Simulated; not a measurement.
# Sr2GaHfAs6, PBE: a self-consistent calculation at fixed positions

Program: an electronic-structure code (development build), plane waves with its own PAW datasets. The cell is a known structure type with other elements put in, at an estimated volume. It was generated, and needn't be a real material.

## Input

Lengths are in Å, energies in eV and positions fractional. Keys for the starting density, mixing and convergence are left out.

```yaml
crystal:
  lattice:
    - [0.0, 6.652502, 0.0]
    - [6.652502, 0.0, 0.0]
    - [3.326251, 3.326251, -4.710051]
  atoms:
    - { symbol: Sr, position: [0.75, 0.25, 0.5] }
    - { symbol: Sr, position: [0.25, 0.75, 0.5] }
    - { symbol: Ga, position: [0.0, 0.0, 0.0] }
    - { symbol: Hf, position: [0.5, 0.5, 0.0] }
    - { symbol: As, position: [0.2499, 0.2499, 0.5002] }
    - { symbol: As, position: [0.7501, 0.7501, 0.4998] }
    - { symbol: As, position: [0.2327, 0.2671, 0.0] }
    - { symbol: As, position: [0.2671, 0.7673, 0.0] }
    - { symbol: As, position: [0.7673, 0.7329, 0.0] }
    - { symbol: As, position: [0.7329, 0.2327, 0.0] }
kpoints:
  mp_grid: { grid: [4, 4, 4], shift: [0.0, 0.0, 0.5] }
magnetization:
  spin_polarized: false
scf:
  occupations: { method: fermi_dirac, width: 0.0312 }
  lower_state_search: "off"
hamiltonian:
  pseudopotentials: { kind: paw }
  xc: pbe
basis:
  ecutwfc: 420
```

## Result

- Free energy: -55729.2982 eV per cell, -5572.9298 eV per atom (its zero depends on the PAW datasets)
- Energy extrapolated to zero smearing: -55729.2911 eV per cell
- Valence electrons: 149
- k-points at the start of the run: 12
- Spin: not polarised

Electrons near each atom are the smooth valence density's integral over a sphere (radii in Å: Sr 1.40, Ga 1.40, Hf 1.40, As 1.40). The spheres may overlap, only waves up to 11 Å⁻¹ are summed, and the values aren't ionic charges.

| Atom | Electrons |
|---|---|
| Sr 1 | 8.03 |
| Sr 2 | 8.03 |
| Ga 3 | 12.78 |
| Hf 4 | 25.02 |
| As 5 | 14.25 |
| As 6 | 14.25 |
| As 7 | 14.26 |
| As 8 | 14.26 |
| As 9 | 14.26 |
| As 10 | 14.26 |

Long-wave Fourier components of the smooth valence density, as its integral over the cell times exp(-iG·r), in electrons:

| h k l | d, Å | Re | Im |
|---|---|---|---|
| 0 1 0 | 5.434 | -11.2 | 0.00 |
| 0 1 1 | 5.434 | -11.2 | 0.00 |
| 1 0 0 | 5.434 | -11.2 | 0.00 |
| 1 0 1 | 5.434 | -11.2 | 0.00 |
| 0 0 1 | 4.710 | 44.0 | 0.00 |
| 1 1 1 | 4.704 | 43.4 | 0.00 |
| 1 -1 0 | 4.704 | 43.4 | 0.00 |
| 1 1 0 | 3.328 | 16.5 | 0.00 |
| 1 1 2 | 3.328 | 16.5 | 0.00 |
| 1 -1 1 | 3.328 | 16.5 | 0.00 |
| 1 -1 -1 | 3.328 | 16.5 | 0.00 |
| 0 2 1 | 3.326 | 18.0 | 0.00 |
| 2 0 1 | 3.326 | 18.0 | 0.00 |
| 0 1 2 | 2.840 | -7.99 | 0.00 |

This state isn't known to be the ground state.
